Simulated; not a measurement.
# S, r2SCAN: a self-consistent calculation at fixed positions

Program: an electronic-structure code (development build), plane waves with its own PAW datasets. The system is an isolated atom, molecule or cluster in a periodic box.

## Input

Lengths are in Å, energies in eV and positions fractional. Keys for the starting density, mixing and convergence are left out.

```yaml
crystal:
  lattice:
    - [10.546015, 0.0, 0.0]
    - [0.0, 10.288789, 0.0]
    - [0.0, 0.0, 11.174933]
  atoms:
    - { symbol: S, position: [0.239291, 0.692461, 0.194441] }
kpoints:
  mp_grid: { grid: [1, 1, 1], shift: [0.0, 0.0, 0.0] }
magnetization:
  spin_polarized: false
scf:
  occupations: { method: fermi_dirac }
  lower_state_search: "off"
hamiltonian:
  pseudopotentials: { kind: paw }
  xc: r2scan
basis:
  ecutwfc: 500
```

## Result

- Free energy: -901.7075 eV per cell, -901.7075 eV per atom (its zero depends on the PAW datasets)
- Energy extrapolated to zero smearing: -901.5165 eV per cell
- Valence electrons: 6
- k-points at the start of the run: 1
- Spin: not polarised

Electrons near each atom are the smooth valence density's integral over a sphere (radii in Å: S 1.32). The spheres may overlap, only waves up to 11 Å⁻¹ are summed, and the values aren't ionic charges.

| Atom | Electrons |
|---|---|
| S 1 | 4.69 |

Long-wave Fourier components of the smooth valence density, as its integral over the cell times exp(-iG·r), in electrons:

| h k l | d, Å | Re | Im |
|---|---|---|---|
| 0 0 1 | 11.175 | 1.92 | -5.28 |
| 1 0 0 | 10.546 | 0.37 | -5.56 |
| 0 1 0 | 10.289 | -1.96 | 5.19 |
| 1 0 1 | 7.670 | -4.77 | -2.11 |
| 1 0 -1 | 7.670 | 5.01 | -1.45 |
| 0 1 1 | 7.569 | 3.94 | 3.39 |
| 0 1 -1 | 7.569 | -5.19 | -0.06 |
| 1 1 0 | 7.364 | 4.69 | 2.14 |
| 1 -1 0 | 7.364 | -4.93 | 1.49 |
| 1 1 1 | 6.149 | 3.39 | -3.44 |
| 1 1 -1 | 6.149 | -0.38 | 4.81 |
| 1 -1 1 | 6.149 | -0.27 | 4.82 |
| 1 -1 -1 | 6.149 | -2.90 | -3.86 |
| 0 0 2 | 5.588 | -3.53 | -2.97 |

This state isn't known to be the ground state.
